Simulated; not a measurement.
# Dy4Ge4Al2, PBE: a self-consistent calculation at fixed positions

Program: an electronic-structure code (development build), plane waves with its own PAW datasets. The cell matches entry 2208444 of the Crystallography Open Database, at 1.048 times its volume per atom.

## Input

Lengths are in Å, energies in eV and positions fractional. Keys for the starting density, mixing and convergence are left out.

```yaml
crystal:
  lattice:
    - [7.129091, 0.0, 0.0]
    - [0.0, 7.129091, 0.0]
    - [0.0, 0.0, 4.358303]
  atoms:
    - { symbol: Dy, position: [0.17662, 0.67662, 0.5] }
    - { symbol: Dy, position: [0.32338, 0.17662, 0.5] }
    - { symbol: Dy, position: [0.82338, 0.32338, 0.5] }
    - { symbol: Dy, position: [0.67662, 0.82338, 0.5] }
    - { symbol: Ge, position: [0.6275, 0.1275, 0.0] }
    - { symbol: Ge, position: [0.8725, 0.6275, 0.0] }
    - { symbol: Ge, position: [0.3725, 0.8725, 0.0] }
    - { symbol: Ge, position: [0.1275, 0.3725, 0.0] }
    - { symbol: Al, position: [0.0, 0.0, 0.0] }
    - { symbol: Al, position: [0.5, 0.5, 0.0] }
kpoints:
  mp_grid: { grid: [3, 3, 4], shift: [0.0, 0.0, 0.5] }
magnetization:
  spin_polarized: false
scf:
  occupations: { method: fermi_dirac }
  lower_state_search: "off"
hamiltonian:
  pseudopotentials: { kind: paw }
  xc: pbe
basis:
  ecutwfc: 420
```

## Result

- Free energy: -60669.3018 eV per cell, -6066.9302 eV per atom (its zero depends on the PAW datasets)
- Energy extrapolated to zero smearing: -60667.7720 eV per cell
- Valence electrons: 142
- k-points at the start of the run: 6
- Spin: not polarised

Electrons near each atom are the smooth valence density's integral over a sphere (radii in Å: Dy 1.40, Ge 1.40, Al 1.40). The spheres may overlap, only waves up to 11 Å⁻¹ are summed, and the values aren't ionic charges.

| Atom | Electrons |
|---|---|
| Dy 1 | 17.93 |
| Dy 2 | 17.93 |
| Dy 3 | 17.93 |
| Dy 4 | 17.93 |
| Ge 5 | 13.07 |
| Ge 6 | 13.07 |
| Ge 7 | 13.07 |
| Ge 8 | 13.07 |
| Al 9 | 1.83 |
| Al 10 | 1.83 |

Long-wave Fourier components of the smooth valence density, as the integral over the cell of the density times exp(-iG·r), in electrons:

| h k l | d, Å | Re | Im |
|---|---|---|---|
| 1 1 0 | 5.041 | -33.1 | 0.00 |
| 1 -1 0 | 5.041 | -33.1 | 0.00 |
| 0 0 1 | 4.358 | -13.8 | 0.00 |
| 0 2 0 | 3.564 | -33.7 | 0.00 |
| 2 0 0 | 3.564 | -33.7 | 0.00 |
| 1 1 1 | 3.297 | -7.71 | 0.00 |
| 1 1 -1 | 3.297 | -7.71 | 0.00 |
| 1 -1 1 | 3.297 | -7.71 | 0.00 |
| 1 -1 -1 | 3.297 | -7.71 | 0.00 |
| 1 2 0 | 3.188 | -8.69 | 0.00 |
| 1 -2 0 | 3.188 | 8.69 | 0.00 |
| 2 1 0 | 3.188 | 8.69 | 0.00 |
| 2 -1 0 | 3.188 | -8.69 | 0.00 |
| 0 2 1 | 2.759 | 28.1 | 0.00 |

This state isn't known to be the ground state. Spin polarisation was switched off, and a magnetic state may lie much lower.
